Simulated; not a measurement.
# NaSn2As2, r2SCAN: a self-consistent calculation at fixed positions

Program: an electronic-structure code (development build), plane waves with its own PAW datasets. The cell is a known structure type with other elements put in, at an estimated volume. It was generated, and needn't be a real material.

## Input

Lengths are in Å, energies in eV and positions fractional. Keys for the starting density, mixing and convergence are left out.

```yaml
crystal:
  lattice:
    - [2.032582, 3.520534, 0.0]
    - [-2.032582, 3.520534, 0.0]
    - [0.0, -2.347023, 8.614463]
  atoms:
    - { symbol: Na, position: [0.0, 0.0, 0.0] }
    - { symbol: Sn, position: [0.2086, 0.2086, 0.6258] }
    - { symbol: Sn, position: [0.7914, 0.7914, 0.3742] }
    - { symbol: As, position: [0.40736, 0.40736, 0.22208] }
    - { symbol: As, position: [0.59264, 0.59264, 0.77792] }
kpoints:
  mp_grid: { grid: [5, 5, 2], shift: [0.5, 0.5, 0.0] }
magnetization:
  spin_polarized: false
scf:
  occupations: { method: fermi_dirac, width: 0.0323 }
  lower_state_search: "off"
hamiltonian:
  pseudopotentials: { kind: paw }
  xc: r2scan
basis:
  ecutwfc: 500
```

## Result

- Free energy: -23296.5242 eV per cell, -4659.3048 eV per atom (its zero depends on the PAW datasets)
- Energy extrapolated to zero smearing: -23296.5199 eV per cell
- Valence electrons: 67
- k-points at the start of the run: 18
- Spin: not polarised

Electrons near each atom are the smooth valence density's integral over a sphere (radii in Å: Na 1.40, Sn 1.40, As 1.40). The spheres may overlap, only waves up to 11 Å⁻¹ are summed, and the values aren't ionic charges.

| Atom | Electrons |
|---|---|
| Na 1 | 8.25 |
| Sn 2 | 12.24 |
| Sn 3 | 12.24 |
| As 4 | 14.11 |
| As 5 | 14.11 |

Long-wave Fourier components of the smooth valence density, as its integral over the cell times exp(-iG·r), in electrons:

| h k l | d, Å | Re | Im |
|---|---|---|---|
| 0 0 1 | 8.614 | -4.68 | 0.00 |
| 0 0 2 | 4.307 | -15.5 | 0.00 |
| 0 1 0 | 3.488 | -6.78 | 0.00 |
| 1 0 0 | 3.488 | -6.78 | 0.00 |
| 1 1 -1 | 3.488 | -6.79 | 0.00 |
| 0 1 1 | 3.091 | 0.95 | 0.00 |
| 1 0 1 | 3.091 | 0.95 | 0.00 |
| 1 1 -2 | 3.091 | 0.97 | 0.00 |
| 0 1 -2 | 2.910 | 41.1 | 0.00 |
| 1 0 -2 | 2.910 | 41.1 | 0.00 |
| 1 1 1 | 2.910 | 41.0 | 0.00 |
| 0 0 3 | 2.872 | 7.85 | 0.00 |
| 0 1 2 | 2.548 | 3.32 | 0.00 |
| 1 0 2 | 2.548 | 3.32 | 0.00 |

This state isn't known to be the ground state.
